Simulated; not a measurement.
# O5Na2H2FeBa, a composed functional: a self-consistent calculation at fixed positions

Program: an electronic-structure code (development build), plane waves with its own PAW datasets. The cell is a stack of two films. It was generated, and needn't be a real material.

## Input

Lengths are in Å, energies in eV and positions fractional. Keys for the starting density, mixing and convergence are left out.

```yaml
crystal:
  lattice:
    - [4.923937, 0.013812, -0.028609]
    - [-0.0104, -3.751642, 0.025335]
    - [-0.044555, -0.052401, 7.931946]
  atoms:
    - { symbol: O, position: [0.852268, 0.594801, 0.349442] }
    - { symbol: O, position: [0.441903, 0.104141, 0.417101] }
    - { symbol: Na, position: [0.398576, 0.570901, 0.136465] }
    - { symbol: Na, position: [0.748386, 0.11251, 0.143552] }
    - { symbol: H, position: [0.984845, 0.605877, 0.229427] }
    - { symbol: H, position: [0.159602, 0.114787, 0.05248] }
    - { symbol: Fe, position: [0.986641, 0.399158, 0.875356] }
    - { symbol: O, position: [0.486848, 0.419708, 0.867336] }
    - { symbol: O, position: [0.985536, 0.402677, 0.648959] }
    - { symbol: O, position: [0.988556, 0.908216, 0.876544] }
    - { symbol: Ba, position: [0.499245, 0.886396, 0.641929] }
kpoints:
  mp_grid: { grid: [4, 5, 3], shift: [0.5, 0.5, 0.0] }
magnetization:
  spin_polarized: false
scf:
  occupations: { method: fermi_dirac }
  lower_state_search: "off"
hamiltonian:
  pseudopotentials: { kind: paw }
  xc: { exchange: r2scan, correlation: pbe }
basis:
  ecutwfc: 500
```

## Result

- Free energy: -16293.3577 eV per cell, -1481.2143 eV per atom (its zero depends on the PAW datasets)
- Energy extrapolated to zero smearing: -16293.2086 eV per cell
- Valence electrons: 76
- k-points at the start of the run: 30
- Spin: not polarised

Electrons near each atom are the smooth valence density's integral over a sphere (radii in Å: O 0.95, Na 1.40, H 0.66, Fe 1.40, Ba 1.40). The spheres may overlap, only waves up to 11 Å⁻¹ are summed, and the values aren't ionic charges.

| Atom | Electrons |
|---|---|
| O 1 | 5.53 |
| O 2 | 5.57 |
| Na 3 | 8.35 |
| Na 4 | 8.36 |
| H 5 | 0.75 |
| H 6 | 0.58 |
| Fe 7 | 16.25 |
| O 8 | 5.52 |
| O 9 | 5.50 |
| O 10 | 5.64 |
| Ba 11 | 7.62 |

Long-wave Fourier components of the smooth valence density, as its integral over the cell times exp(-iG·r), in electrons:

| h k l | d, Å | Re | Im |
|---|---|---|---|
| 0 0 1 | 7.931 | 13.1 | 8.31 |
| 1 0 0 | 4.924 | 5.81 | 6.46 |
| 1 0 -1 | 4.205 | 4.90 | -11.6 |
| 1 0 1 | 4.162 | 12.4 | 13.0 |
| 0 0 2 | 3.966 | -4.72 | 7.74 |
| 0 1 0 | 3.751 | -11.9 | -8.84 |
| 0 1 1 | 3.409 | -3.36 | -10.7 |
| 0 1 -1 | 3.374 | -12.5 | 0.48 |
| 1 0 -2 | 3.106 | -2.06 | -18.2 |
| 1 0 2 | 3.071 | -2.85 | 10.7 |
| 1 -1 0 | 2.992 | -11.5 | 8.49 |
| 1 1 0 | 2.976 | -5.29 | -1.51 |
| 1 -1 -1 | 2.816 | 6.35 | 14.5 |
| 1 1 1 | 2.790 | 24.2 | -3.10 |

This state isn't known to be the ground state.
